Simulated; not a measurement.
# Nd2Se2, PBE: a self-consistent calculation at fixed positions

Program: an electronic-structure code (development build), plane waves with its own PAW datasets. The cell matches entry 9008691 of the Crystallography Open Database, at 0.982 times its volume per atom.

## Input

Lengths are in Å, energies in eV and positions fractional. Keys for the starting density, mixing and convergence are left out.

```yaml
crystal:
  lattice:
    - [2.87671513, 2.87671513, 5.75343025]
    - [-2.87671513, 2.87671513, 0.0]
    - [2.87671513, 2.87671513, 0.0]
  atoms:
    - { symbol: Nd, position: [0.0, 0.0, 0.0] }
    - { symbol: Nd, position: [0.5, 0.5, 0.0] }
    - { symbol: Se, position: [0.0, 0.5, 0.5] }
    - { symbol: Se, position: [0.5, 0.0, 0.5] }
kpoints:
  mp_grid: { grid: [3, 5, 5], shift: [0.0, 0.0, 0.5] }
magnetization:
  spin_polarized: true
scf:
  occupations: { method: fermi_dirac, width: 0.0198 }
hamiltonian:
  pseudopotentials: { kind: paw }
  xc: pbe
basis:
  ecutwfc: 420
```

## Result

- Free energy: -25607.6184 eV per cell, -6401.9046 eV per atom (its zero depends on the PAW datasets)
- Energy extrapolated to zero smearing: -25607.6144 eV per cell
- Valence electrons: 60
- k-points at the start of the run: 38 (the crystal's symmetry wasn't imposed)
- Spin: collinear
- Total spin moment of the cell: about 7.3 μB

Electrons near each atom are the smooth valence density's integral over a sphere (radii in Å: Nd 1.40, Se 1.40). The spheres may overlap, only waves up to 11 Å⁻¹ are summed, and the values aren't ionic charges. The spin moments are the program's own, from other spheres that don't overlap.

| Atom | Electrons | Spin moment, μB |
|---|---|---|
| Nd 1 | 11.66 | 3.37 |
| Nd 2 | 11.66 | 3.37 |
| Se 3 | 15.29 | -0.04 |
| Se 4 | 15.29 | -0.04 |

Long-wave Fourier components of the smooth valence density, as its integral over the cell times exp(-iG·r), in electrons:

| h k l | d, Å | Re | Im |
|---|---|---|---|
| 0 0 1 | 3.322 | -8.37 | 0.00 |
| 1 1 0 | 3.322 | -8.37 | 0.00 |
| 1 -1 0 | 3.322 | -8.36 | 0.00 |
| 2 0 1 | 3.322 | -8.37 | 0.00 |
| 1 1 1 | 2.877 | 33.8 | 0.00 |
| 1 -1 1 | 2.877 | 33.8 | 0.00 |
| 2 0 0 | 2.877 | 33.8 | 0.00 |
| 0 2 0 | 2.034 | 22.5 | 0.00 |
| 2 0 2 | 2.034 | 22.5 | 0.00 |
| 1 1 -1 | 2.034 | 22.5 | 0.00 |
| 1 -1 -1 | 2.034 | 22.5 | 0.00 |
| 3 1 1 | 2.034 | 22.5 | 0.00 |
| 3 -1 1 | 2.034 | 22.5 | 0.00 |
| 0 2 1 | 1.735 | -9.06 | 0.00 |

This state isn't known to be the ground state. An open f shell has many self-consistent states, and a run often ends in a higher one.
